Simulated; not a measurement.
# TlAlF4, a composed functional: a self-consistent calculation at fixed positions

Program: an electronic-structure code (development build), plane waves with its own PAW datasets. The cell is a known structure type with other elements put in, at an estimated volume, with no exact symmetry. It was generated, and needn't be a real material.

## Input

Lengths are in Å, energies in eV and positions fractional. Keys for the starting density, mixing and convergence are left out.

```yaml
crystal:
  lattice:
    - [3.4928824, -0.00439144, 0.00708507]
    - [-0.00439144, 3.50928787, 0.01839511]
    - [0.01250242, 0.03245895, 6.21486504]
  atoms:
    - { symbol: Tl, position: [0.004961, 0.939999, 0.941064] }
    - { symbol: Al, position: [0.54587, 0.504986, 0.52124] }
    - { symbol: F, position: [0.475004, 0.034408, 0.52198] }
    - { symbol: F, position: [0.955064, 0.513568, 0.511376] }
    - { symbol: F, position: [0.461597, 0.499825, 0.201227] }
    - { symbol: F, position: [0.448691, 0.499129, 0.772182] }
kpoints:
  mp_grid: { grid: [5, 5, 3], shift: [0.0, 0.0, 0.0] }
magnetization:
  spin_polarized: false
scf:
  occupations: { method: fermi_dirac }
  lower_state_search: "off"
hamiltonian:
  pseudopotentials: { kind: paw }
  xc: { exchange: r2scan, correlation: pbesol }
basis:
  ecutwfc: 500
```

## Result

- Free energy: -15265.8223 eV per cell, -2544.3037 eV per atom (its zero depends on the PAW datasets)
- Energy extrapolated to zero smearing: -15265.8223 eV per cell
- Valence electrons: 44
- k-points at the start of the run: 38
- Spin: not polarised

Electrons near each atom are the smooth valence density's integral over a sphere (radii in Å: Tl 1.40, Al 1.40, F 0.96). The spheres may overlap, only waves up to 11 Å⁻¹ are summed, and the values aren't ionic charges.

| Atom | Electrons |
|---|---|
| Tl 1 | 11.17 |
| Al 2 | 7.26 |
| F 3 | 6.91 |
| F 4 | 6.98 |
| F 5 | 6.74 |
| F 6 | 6.91 |

Long-wave Fourier components of the smooth valence density, as its integral over the cell times exp(-iG·r), in electrons:

| h k l | d, Å | Re | Im |
|---|---|---|---|
| 0 0 1 | 6.215 | -1.96 | 5.74 |
| 0 1 0 | 3.509 | -5.24 | 2.09 |
| 1 0 0 | 3.493 | -4.23 | -2.52 |
| 0 0 2 | 3.107 | 6.65 | 0.65 |
| 0 1 1 | 3.069 | 3.52 | 5.63 |
| 1 0 1 | 3.050 | 5.24 | 0.38 |
| 0 1 -1 | 3.042 | 5.03 | 0.62 |
| 1 0 -1 | 3.040 | 4.17 | -3.74 |
| 1 -1 0 | 2.479 | 5.47 | -3.17 |
| 1 1 0 | 2.472 | 4.97 | 3.85 |
| 0 1 2 | 2.338 | 10.1 | 4.91 |
| 1 0 2 | 2.326 | 11.6 | 8.45 |
| 1 0 -2 | 2.317 | 11.8 | -2.53 |
| 0 1 -2 | 2.314 | 12.9 | -3.29 |

This state isn't known to be the ground state.
